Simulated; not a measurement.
# Zn3Sc3LiHg, a composed functional: a self-consistent calculation at fixed positions

Program: an electronic-structure code (development build), plane waves with its own PAW datasets. The cell is a stack of two films. It was generated, and needn't be a real material.

## Input

Lengths are in Å, energies in eV and positions fractional. Keys for the starting density, mixing and convergence are left out.

```yaml
crystal:
  lattice:
    - [3.326556, 0.012742, -0.019261]
    - [-0.012742, -3.27194, 0.005239]
    - [-0.08231, -0.02239, 14.003782]
  atoms:
    - { symbol: Zn, position: [0.897896, 0.381374, 0.168482] }
    - { symbol: Zn, position: [0.849591, 0.374372, 0.394656] }
    - { symbol: Zn, position: [0.8701, 0.340095, 0.662347] }
    - { symbol: Sc, position: [0.394932, 0.857113, 0.055546] }
    - { symbol: Sc, position: [0.361802, 0.910244, 0.295564] }
    - { symbol: Sc, position: [0.415334, 0.943088, 0.545203] }
    - { symbol: Li, position: [0.437148, 0.431705, 0.791659] }
    - { symbol: Hg, position: [0.007659, 0.958183, 0.921085] }
kpoints:
  mp_grid: { grid: [5, 6, 2], shift: [0.0, 0.5, 0.0] }
magnetization:
  spin_polarized: false
scf:
  occupations: { method: fermi_dirac }
  lower_state_search: "off"
hamiltonian:
  pseudopotentials: { kind: paw }
  xc: { exchange: r2scan, correlation: pbe }
basis:
  ecutwfc: 500
```

## Result

- Free energy: -30427.7378 eV per cell, -3803.4672 eV per atom (its zero depends on the PAW datasets)
- Energy extrapolated to zero smearing: -30427.6543 eV per cell
- Valence electrons: 92
- k-points at the start of the run: 30
- Spin: not polarised

Electrons near each atom are the smooth valence density's integral over a sphere (radii in Å: Zn 1.40, Sc 1.40, Li 1.40, Hg 1.40). The spheres may overlap, only waves up to 11 Å⁻¹ are summed, and the values aren't ionic charges.

| Atom | Electrons |
|---|---|
| Zn 1 | 11.39 |
| Zn 2 | 11.40 |
| Zn 3 | 11.27 |
| Sc 4 | 9.82 |
| Sc 5 | 9.55 |
| Sc 6 | 9.42 |
| Li 7 | 2.72 |
| Hg 8 | 18.82 |

Long-wave Fourier components of the smooth valence density, as its integral over the cell times exp(-iG·r), in electrons:

| h k l | d, Å | Re | Im |
|---|---|---|---|
| 0 0 1 | 14.003 | 5.02 | -6.25 |
| 0 0 2 | 7.002 | 6.98 | 1.68 |
| 0 0 3 | 4.668 | 8.91 | 10.9 |
| 0 0 4 | 3.501 | -15.3 | 11.2 |
| 1 0 0 | 3.326 | 14.6 | 4.90 |
| 0 1 0 | 3.272 | 9.85 | -5.95 |
| 1 0 -1 | 3.245 | 10.0 | -11.1 |
| 1 0 1 | 3.228 | 8.46 | -1.71 |
| 0 1 1 | 3.188 | 12.2 | 15.1 |
| 0 1 -1 | 3.184 | 10.4 | 5.61 |
| 1 0 -2 | 3.018 | -3.97 | -12.4 |
| 1 0 2 | 2.991 | 1.00 | 2.28 |
| 0 1 2 | 2.968 | 9.97 | 19.8 |
| 0 1 -2 | 2.961 | 20.5 | -0.07 |

This state isn't known to be the ground state.
